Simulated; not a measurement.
# Sr2RuK4, r2SCAN: a self-consistent calculation at fixed positions

Program: an electronic-structure code (development build), plane waves with its own PAW datasets. The cell is disordered. It was generated, and needn't be a real material.

## Input

Lengths are in Å, energies in eV and positions fractional. Keys for the starting density, mixing and convergence are left out.

```yaml
crystal:
  lattice:
    - [7.175055, 0.379957, -0.368937]
    - [0.020766, 5.395207, -0.240116]
    - [0.039287, -0.087375, 5.5492]
  atoms:
    - { symbol: Sr, position: [0.277609, 0.850835, 0.177051] }
    - { symbol: Sr, position: [0.800143, 0.845943, 0.005151] }
    - { symbol: Ru, position: [0.573295, 0.466463, 0.163297] }
    - { symbol: K, position: [0.725919, 0.135546, 0.523073] }
    - { symbol: K, position: [0.402116, 0.549241, 0.683105] }
    - { symbol: K, position: [0.045535, 0.323108, 0.976363] }
    - { symbol: K, position: [0.971588, 0.619391, 0.491993] }
kpoints:
  mp_grid: { grid: [3, 4, 3], shift: [0.5, 0.0, 0.0] }
magnetization:
  spin_polarized: false
scf:
  occupations: { method: fermi_dirac }
  lower_state_search: "off"
hamiltonian:
  pseudopotentials: { kind: paw }
  xc: r2scan
basis:
  ecutwfc: 500
```

## Result

- Free energy: -19162.6684 eV per cell, -2737.5241 eV per atom (its zero depends on the PAW datasets)
- Energy extrapolated to zero smearing: -19162.5746 eV per cell
- Valence electrons: 72
- k-points at the start of the run: 19
- Spin: not polarised

Electrons near each atom are the smooth valence density's integral over a sphere (radii in Å: Sr 1.40, Ru 1.40, K 1.40). The spheres may overlap, only waves up to 11 Å⁻¹ are summed, and the values aren't ionic charges.

| Atom | Electrons |
|---|---|
| Sr 1 | 8.14 |
| Sr 2 | 8.20 |
| Ru 3 | 15.02 |
| K 4 | 7.97 |
| K 5 | 7.97 |
| K 6 | 7.96 |
| K 7 | 7.97 |

Long-wave Fourier components of the smooth valence density, as its integral over the cell times exp(-iG·r), in electrons:

| h k l | d, Å | Re | Im |
|---|---|---|---|
| 1 0 0 | 7.176 | -4.50 | 8.69 |
| 0 0 1 | 5.535 | 7.99 | -10.6 |
| 0 1 0 | 5.382 | -15.3 | 4.51 |
| 1 0 -1 | 4.474 | -3.63 | -7.82 |
| 1 1 0 | 4.427 | 13.6 | 2.85 |
| 1 0 1 | 4.297 | 0.73 | 4.78 |
| 1 -1 0 | 4.194 | 3.94 | 0.79 |
| 0 1 -1 | 3.975 | -3.31 | -1.69 |
| 0 1 1 | 3.752 | 1.25 | 1.90 |
| 2 0 0 | 3.588 | 3.82 | -1.43 |
| 1 1 -1 | 3.588 | 6.41 | -3.72 |
| 1 -1 1 | 3.376 | -0.34 | 1.18 |
| 1 1 1 | 3.340 | -7.76 | -17.3 |
| 1 -1 -1 | 3.310 | 25.3 | 2.77 |

This state isn't known to be the ground state.
